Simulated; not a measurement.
# Pb2O6Rb4, PBE: a self-consistent calculation at fixed positions

Program: an electronic-structure code (development build), plane waves with its own PAW datasets. The cell matches entry 1527545 of the Crystallography Open Database, at 1.006 times its volume per atom.

## Input

Lengths are in Å, energies in eV and positions fractional. Keys for the starting density, mixing and convergence are left out.

```yaml
crystal:
  lattice:
    - [5.428884, 3.753834, 0.0]
    - [5.428884, -3.753834, 0.0]
    - [0.0, 0.0, -6.021964]
  atoms:
    - { symbol: Pb, position: [0.0924, 0.9076, 0.75] }
    - { symbol: Pb, position: [0.9076, 0.0924, 0.25] }
    - { symbol: O, position: [0.123, 0.123, 0.0] }
    - { symbol: O, position: [0.877, 0.877, 0.5] }
    - { symbol: O, position: [0.877, 0.877, 0.0] }
    - { symbol: O, position: [0.123, 0.123, 0.5] }
    - { symbol: O, position: [0.39, 0.61, 0.81] }
    - { symbol: O, position: [0.61, 0.39, 0.31] }
    - { symbol: Rb, position: [0.4818, 0.1938, 0.75] }
    - { symbol: Rb, position: [0.5182, 0.8062, 0.25] }
    - { symbol: Rb, position: [0.8062, 0.5182, 0.75] }
    - { symbol: Rb, position: [0.1938, 0.4818, 0.25] }
kpoints:
  mp_grid: { grid: [3, 3, 3], shift: [0.5, 0.5, 0.0] }
magnetization:
  spin_polarized: false
scf:
  occupations: { method: fermi_dirac }
  lower_state_search: "off"
hamiltonian:
  pseudopotentials: { kind: paw }
  xc: pbe
basis:
  ecutwfc: 420
```

## Result

- Free energy: -40285.1903 eV per cell, -3357.0992 eV per atom (its zero depends on the PAW datasets)
- Energy extrapolated to zero smearing: -40285.1886 eV per cell
- Valence electrons: 100
- k-points at the start of the run: 8
- Spin: not polarised

Electrons near each atom are the smooth valence density's integral over a sphere (radii in Å: Pb 1.40, O 0.95, Rb 1.40). The spheres may overlap, only waves up to 11 Å⁻¹ are summed, and the values aren't ionic charges.

| Atom | Electrons |
|---|---|
| Pb 1 | 12.25 |
| Pb 2 | 12.25 |
| O 3 | 5.63 |
| O 4 | 5.63 |
| O 5 | 5.63 |
| O 6 | 5.63 |
| O 7 | 5.49 |
| O 8 | 5.49 |
| Rb 9 | 7.49 |
| Rb 10 | 7.49 |
| Rb 11 | 7.49 |
| Rb 12 | 7.49 |

Long-wave Fourier components of the smooth valence density, as the integral over the cell of the density times exp(-iG·r), in electrons:

| h k l | d, Å | Re | Im |
|---|---|---|---|
| 0 1 0 | 6.175 | 17.5 | 0.00 |
| 1 0 0 | 6.175 | 17.5 | 0.00 |
| 1 1 0 | 5.429 | 21.8 | 0.00 |
| 0 1 1 | 4.311 | -7.49 | 2.61 |
| 0 1 -1 | 4.311 | 7.49 | 2.61 |
| 1 0 1 | 4.311 | 7.49 | -2.61 |
| 1 0 -1 | 4.311 | -7.49 | -2.61 |
| 1 -1 0 | 3.754 | 24.6 | 0.00 |
| 1 2 0 | 3.260 | 4.27 | 0.00 |
| 2 1 0 | 3.260 | 4.27 | 0.00 |
| 1 -1 1 | 3.186 | 23.1 | 3.50 |
| 1 -1 -1 | 3.186 | -23.1 | 3.50 |
| 0 2 0 | 3.088 | 10.1 | 0.00 |
| 2 0 0 | 3.088 | 10.1 | 0.00 |

This state isn't known to be the ground state.
